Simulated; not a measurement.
# Co2B2Y, LDA: a self-consistent calculation at fixed positions

Program: an electronic-structure code (development build), plane waves with its own PAW datasets. The cell matches entry 1511008 of the Crystallography Open Database, at 1.038 times its volume per atom.

## Input

Lengths are in Å, energies in eV and positions fractional. Keys for the starting density, mixing and convergence are left out.

```yaml
crystal:
  lattice:
    - [0.0, 3.607655, 0.0]
    - [3.607655, 0.0, 0.0]
    - [1.803828, 1.803828, -4.723467]
  atoms:
    - { symbol: Co, position: [0.75, 0.25, 0.5] }
    - { symbol: Co, position: [0.25, 0.75, 0.5] }
    - { symbol: B, position: [0.378, 0.378, 0.244] }
    - { symbol: B, position: [0.622, 0.622, 0.756] }
    - { symbol: "Y", position: [0.0, 0.0, 0.0] }
kpoints:
  mp_grid: { grid: [5, 5, 4], shift: [0.5, 0.5, 0.0] }
magnetization:
  spin_polarized: false
scf:
  occupations: { method: fermi_dirac, width: 0.0934 }
  lower_state_search: "off"
hamiltonian:
  pseudopotentials: { kind: paw }
  xc: lda
basis:
  ecutwfc: 420
```

## Result

- Free energy: -14172.9080 eV per cell, -2834.5816 eV per atom (its zero depends on the PAW datasets)
- Energy extrapolated to zero smearing: -14172.8660 eV per cell
- Valence electrons: 51
- k-points at the start of the run: 33
- Spin: not polarised

Electrons near each atom are the smooth valence density's integral over a sphere (radii in Å: Co 1.39, B 1.15, Y 1.40). The spheres may overlap, only waves up to 11 Å⁻¹ are summed, and the values aren't ionic charges.

| Atom | Electrons |
|---|---|
| Co 1 | 17.09 |
| Co 2 | 17.09 |
| B 3 | 2.74 |
| B 4 | 2.74 |
| Y 5 | 8.96 |

Long-wave Fourier components of the smooth valence density, as its integral over the cell times exp(-iG·r), in electrons:

| h k l | d, Å | Re | Im |
|---|---|---|---|
| 0 0 1 | 4.723 | -21.9 | 0.00 |
| 0 1 0 | 3.370 | 3.67 | 0.00 |
| 0 1 1 | 3.370 | 3.67 | 0.00 |
| 1 0 0 | 3.370 | 3.67 | 0.00 |
| 1 0 1 | 3.370 | 3.67 | 0.00 |
| 1 1 1 | 2.551 | -16.7 | 0.00 |
| 1 -1 0 | 2.551 | -16.7 | 0.00 |
| 0 1 2 | 2.372 | 4.94 | 0.00 |
| 0 1 -1 | 2.372 | 4.94 | 0.00 |
| 1 0 2 | 2.372 | 4.94 | 0.00 |
| 1 0 -1 | 2.372 | 4.94 | 0.00 |
| 0 0 2 | 2.362 | 23.7 | 0.00 |
| 1 1 2 | 2.245 | 24.5 | 0.00 |
| 1 1 0 | 2.245 | 24.5 | 0.00 |

This state isn't known to be the ground state.
